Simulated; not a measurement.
# Co2N2, r2SCAN: a self-consistent calculation at fixed positions

Program: an electronic-structure code (development build), plane waves with its own PAW datasets. The cell is a known structure type with other elements put in, at an estimated volume. It was generated, and needn't be a real material.

## Input

Lengths are in Å, energies in eV and positions fractional. Keys for the starting density, mixing and convergence are left out.

```yaml
crystal:
  lattice:
    - [4.12698119, 2.0634906, 2.0634906]
    - [2.0634906, 4.12698119, 2.0634906]
    - [2.0634906, 2.0634906, 4.12698119]
  symmetry: { detect: false, time_reversal: true }
  atoms:
    - { symbol: Co, position: [0.0, 0.0, 0.0], spin: 4.0 }
    - { symbol: Co, position: [0.5, 0.5, 0.5], spin: 4.0 }
    - { symbol: "N", position: [0.25, 0.25, 0.25] }
    - { symbol: "N", position: [0.75, 0.75, 0.75] }
kpoints:
  mp_grid: { grid: [7, 7, 7], shift: [0.5, 0.5, 0.5] }
magnetization:
  spin_polarized: true
scf:
  occupations: { method: fermi_dirac, width: 0.0435 }
hamiltonian:
  pseudopotentials: { kind: paw }
  xc: r2scan
basis:
  ecutwfc: 500
```

## Result

- Free energy: -11031.0781 eV per cell, -2757.7695 eV per atom (its zero depends on the PAW datasets)
- Energy extrapolated to zero smearing: -11031.0733 eV per cell
- Valence electrons: 44
- k-points at the start of the run: 172
- Spin: collinear, with every site's spin moment under 0.01 μB

Electrons near each atom are the smooth valence density's integral over a sphere (radii in Å: Co 1.39, N 1.02). The spheres may overlap, only waves up to 11 Å⁻¹ are summed, and the values aren't ionic charges.

| Atom | Electrons |
|---|---|
| Co 1 | 17.13 |
| Co 2 | 17.13 |
| N 3 | 4.90 |
| N 4 | 4.90 |

Long-wave Fourier components of the smooth valence density, as its integral over the cell times exp(-iG·r), in electrons:

| h k l | d, Å | Re | Im |
|---|---|---|---|
| 2 2 2 | 2.383 | 16.5 | 0.00 |
| 0 1 1 | 2.383 | 16.5 | 0.00 |
| 1 0 1 | 2.383 | 16.5 | 0.00 |
| 1 1 0 | 2.383 | 16.5 | 0.00 |
| 1 2 1 | 2.063 | 23.9 | 0.00 |
| 2 1 1 | 2.063 | 23.9 | 0.00 |
| 1 1 2 | 2.063 | 23.9 | 0.00 |
| 2 3 3 | 1.459 | 15.6 | 0.00 |
| 3 3 2 | 1.459 | 15.6 | 0.00 |
| 3 2 3 | 1.459 | 15.6 | 0.00 |
| 0 1 -1 | 1.459 | 15.6 | 0.00 |
| 1 0 -1 | 1.459 | 15.6 | 0.00 |
| 1 -1 0 | 1.459 | 15.6 | 0.00 |
| 3 3 4 | 1.244 | 9.77 | 0.00 |

This state isn't known to be the ground state.
